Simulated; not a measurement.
# O3Sc3N3, Hartree-Fock: a self-consistent calculation at fixed positions

Program: an electronic-structure code (development build), plane waves with its own PAW datasets. The cell is a known structure type with other elements put in, at an estimated volume. It was generated, and needn't be a real material.

## Input

Lengths are in Å, energies in eV and positions fractional. Keys for the starting density, mixing and convergence are left out.

```yaml
crystal:
  lattice:
    - [7.506011, 0.0, 0.0]
    - [-3.753006, 6.500401, 0.0]
    - [0.0, 0.0, 4.148329]
  atoms:
    - { symbol: O, position: [0.0, 0.0, 0.5] }
    - { symbol: Sc, position: [0.0, 0.0, 0.0] }
    - { symbol: O, position: [0.3333, 0.6667, 0.5] }
    - { symbol: O, position: [0.6666, 0.3333, 0.5] }
    - { symbol: Sc, position: [0.3333, 0.6667, 0.0] }
    - { symbol: Sc, position: [0.6666, 0.3333, 0.0] }
    - { symbol: "N", position: [0.5, 0.0, 0.0] }
    - { symbol: "N", position: [0.5, 0.5, 0.0] }
    - { symbol: "N", position: [0.0, 0.5, 0.0] }
kpoints:
  mp_grid: { grid: [2, 2, 3], shift: [0, 0, 0] }
magnetization:
  spin_polarized: false
scf:
  occupations: { method: methfessel_paxton, width: 0.079 }
hamiltonian:
  pseudopotentials: { kind: paw }
  xc: hf
basis:
  ecutwfc: 420
```

## Result

The hybrid ran on the mesh above. Its free energy and density were then corrected to a 3×3×4 mesh, by adding the change that a PBE run showed between the two meshes.

- Free energy: -9151.2283 eV per cell, -1016.8031 eV per atom (its zero depends on the PAW datasets)
- Valence electrons: 66
- k-points at the start of the run: 6
- Spin: not polarised

Electrons near each atom are the smooth valence density's integral over a sphere (radii in Å: O 0.95, Sc 1.40, N 1.02). The spheres may overlap, only waves up to 11 Å⁻¹ are summed, and the values aren't ionic charges.

| Atom | Electrons |
|---|---|
| O 1 | 5.73 |
| Sc 2 | 8.93 |
| O 3 | 5.73 |
| O 4 | 5.73 |
| Sc 5 | 9.68 |
| Sc 6 | 9.68 |
| N 7 | 4.44 |
| N 8 | 4.44 |
| N 9 | 4.44 |

Long-wave Fourier components of the smooth valence density, as its integral over the cell times exp(-iG·r), in electrons:

| h k l | d, Å | Re | Im |
|---|---|---|---|
| 0 1 0 | 6.500 | -5.07 | 0.00 |
| 1 0 0 | 6.500 | -5.08 | 0.00 |
| 1 -1 0 | 6.500 | -5.08 | 0.00 |
| 0 0 1 | 4.148 | 18.1 | 0.00 |
| 1 1 0 | 3.753 | 33.4 | 0.01 |
| 1 -2 0 | 3.753 | 33.4 | 0.01 |
| 2 -1 0 | 3.753 | 33.4 | 0.02 |
| 0 1 1 | 3.497 | -4.22 | 0.00 |
| 0 1 -1 | 3.497 | -4.22 | 0.00 |
| 1 0 1 | 3.497 | -4.23 | 0.00 |
| 1 0 -1 | 3.497 | -4.23 | 0.00 |
| 1 -1 1 | 3.497 | -4.23 | 0.00 |
| 1 -1 -1 | 3.497 | -4.23 | 0.00 |
| 0 2 0 | 3.250 | 10.2 | 0.00 |

This state isn't known to be the ground state.
